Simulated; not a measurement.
# YTiO3, r2SCAN: a self-consistent calculation at fixed positions

Program: an electronic-structure code (development build), plane waves with its own PAW datasets. The cell is a known structure type with other elements put in, at an estimated volume. It was generated, and needn't be a real material.

## Input

Lengths are in Å, energies in eV and positions fractional. Keys for the starting density, mixing and convergence are left out.

```yaml
crystal:
  lattice:
    - [3.80101908, 0.0, 0.0]
    - [0.0, 3.80101908, 0.0]
    - [0.0, 0.0, 3.83202373]
  atoms:
    - { symbol: "Y", position: [0.0, 0.0, 0.0] }
    - { symbol: Ti, position: [0.5, 0.5, 0.522] }
    - { symbol: O, position: [0.5, 0.5, 0.979] }
    - { symbol: O, position: [0.5, 0.0, 0.488] }
    - { symbol: O, position: [0.0, 0.5, 0.488] }
kpoints:
  mp_grid: { grid: [5, 5, 5], shift: [0.5, 0.5, 0.5] }
magnetization:
  spin_polarized: false
scf:
  occupations: { method: fermi_dirac }
  lower_state_search: "off"
hamiltonian:
  pseudopotentials: { kind: paw }
  xc: r2scan
basis:
  ecutwfc: 500
```

## Result

- Free energy: -8077.9934 eV per cell, -1615.5987 eV per atom (its zero depends on the PAW datasets)
- Energy extrapolated to zero smearing: -8077.9612 eV per cell
- Valence electrons: 41
- k-points at the start of the run: 18
- Spin: not polarised

Electrons near each atom are the smooth valence density's integral over a sphere (radii in Å: Y 1.40, Ti 1.40, O 0.95). The spheres may overlap, only waves up to 11 Å⁻¹ are summed, and the values aren't ionic charges.

| Atom | Electrons |
|---|---|
| Y 1 | 8.68 |
| Ti 2 | 12.88 |
| O 3 | 5.85 |
| O 4 | 5.83 |
| O 5 | 5.83 |

Long-wave Fourier components of the smooth valence density, as its integral over the cell times exp(-iG·r), in electrons:

| h k l | d, Å | Re | Im |
|---|---|---|---|
| 0 0 1 | 3.832 | -7.05 | 1.08 |
| 0 1 0 | 3.801 | -7.08 | 0.00 |
| 1 0 0 | 3.801 | -7.08 | 0.00 |
| 0 1 1 | 2.699 | 7.00 | -1.49 |
| 0 1 -1 | 2.699 | 7.00 | 1.49 |
| 1 0 1 | 2.699 | 7.00 | -1.49 |
| 1 0 -1 | 2.699 | 7.00 | 1.49 |
| 1 1 0 | 2.688 | 6.98 | 0.00 |
| 1 -1 0 | 2.688 | 6.98 | 0.00 |
| 1 1 1 | 2.200 | 8.37 | 1.74 |
| 1 1 -1 | 2.200 | 8.37 | -1.74 |
| 1 -1 1 | 2.200 | 8.37 | 1.74 |
| 1 -1 -1 | 2.200 | 8.37 | -1.74 |
| 0 0 2 | 1.916 | 15.4 | 0.40 |

This state isn't known to be the ground state.
